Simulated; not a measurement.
# Se4Ti2Ni, PBE with spin-orbit coupling: a self-consistent calculation at fixed positions

Program: an electronic-structure code (development build), plane waves with its own PAW datasets. The cell is a known structure type with other elements put in, at an estimated volume. It was generated, and needn't be a real material.

## Input

Lengths are in Å, energies in eV and positions fractional. Keys for the starting density, mixing and convergence are left out.

```yaml
crystal:
  lattice:
    - [0.0, 3.691728, 0.0]
    - [6.230948, -1.845864, 0.0]
    - [3.018919, 0.0, -5.592698]
  atoms:
    - { symbol: Se, position: [0.118, 0.236, 0.545] }
    - { symbol: Se, position: [0.882, 0.764, 0.455] }
    - { symbol: Se, position: [0.634, 0.268, 0.019] }
    - { symbol: Se, position: [0.366, 0.732, 0.981] }
    - { symbol: Ti, position: [0.734, 0.468, 0.288], spin: 1, spin_axis: [0.47501, 0.0, -0.87998] }
    - { symbol: Ti, position: [0.266, 0.532, 0.712], spin: 1, spin_axis: [0.47501, 0.0, -0.87998] }
    - { symbol: Ni, position: [0.0, 0.0, 0.0], spin: 2, spin_axis: [0.47501, 0.0, -0.87998] }
kpoints:
  mp_grid: { grid: [5, 4, 3], shift: [0.5, 0.5, 0.0] }
magnetization:
  noncollinear: true
  spin_orbit: true
scf:
  occupations: { method: gaussian, width: 0.1368 }
hamiltonian:
  pseudopotentials: { kind: paw_fr }
  xc: pbe
basis:
  ecutwfc: 420
```

## Result

- Free energy: -32722.4325 eV per cell, -4674.6332 eV per atom (its zero depends on the PAW datasets)
- Energy extrapolated to zero smearing: -32722.4108 eV per cell
- Valence electrons: 106
- k-points at the start of the run: 30
- Spin: spinor wavefunctions
- Total spin moment of the cell: about (0.0, 0.0, 0.0) μB

Electrons near each atom are the smooth valence density's integral over a sphere (radii in Å: Se 1.40, Ti 1.40, Ni 1.38). The spheres may overlap, only waves up to 11 Å⁻¹ are summed, and the values aren't ionic charges. The spin moments are the program's own, under a smooth weight round each atom that overlaps its neighbours', so an atom can show some of a neighbour's spin and they needn't add up to the total.

| Atom | Electrons | Spin moment (x, y, z), μB |
|---|---|---|
| Se 1 | 15.25 | 0.00, 0.00, 0.00 |
| Se 2 | 15.25 | 0.00, 0.00, 0.00 |
| Se 3 | 15.18 | 0.00, 0.00, 0.00 |
| Se 4 | 15.18 | 0.00, 0.00, 0.00 |
| Ti 5 | 11.10 | -0.01, 0.00, 0.01 |
| Ti 6 | 11.10 | -0.01, 0.00, 0.01 |
| Ni 7 | 17.62 | 0.01, 0.00, -0.01 |

Long-wave Fourier components of the smooth valence density, as its integral over the cell times exp(-iG·r), in electrons:

| h k l | d, Å | Re | Im |
|---|---|---|---|
| 0 0 1 | 5.593 | 12.5 | 0.00 |
| 0 1 0 | 5.483 | -3.98 | 0.00 |
| 0 1 1 | 5.403 | 16.1 | 0.00 |
| 1 0 0 | 3.499 | 14.6 | 0.00 |
| 1 -1 0 | 3.499 | 14.6 | 0.00 |
| 0 1 -1 | 3.224 | 12.5 | 0.00 |
| 1 0 1 | 3.192 | 4.36 | 0.00 |
| 1 -1 -1 | 3.192 | 4.36 | 0.00 |
| 0 1 2 | 3.175 | 10.4 | 0.00 |
| 0 2 1 | 3.115 | 17.4 | 0.00 |
| 0 0 2 | 2.796 | 38.7 | 0.00 |
| 1 0 -1 | 2.783 | -33.8 | 0.00 |
| 1 -1 1 | 2.783 | -33.8 | 0.00 |
| 0 2 0 | 2.742 | -14.7 | 0.00 |

This state isn't known to be the ground state.
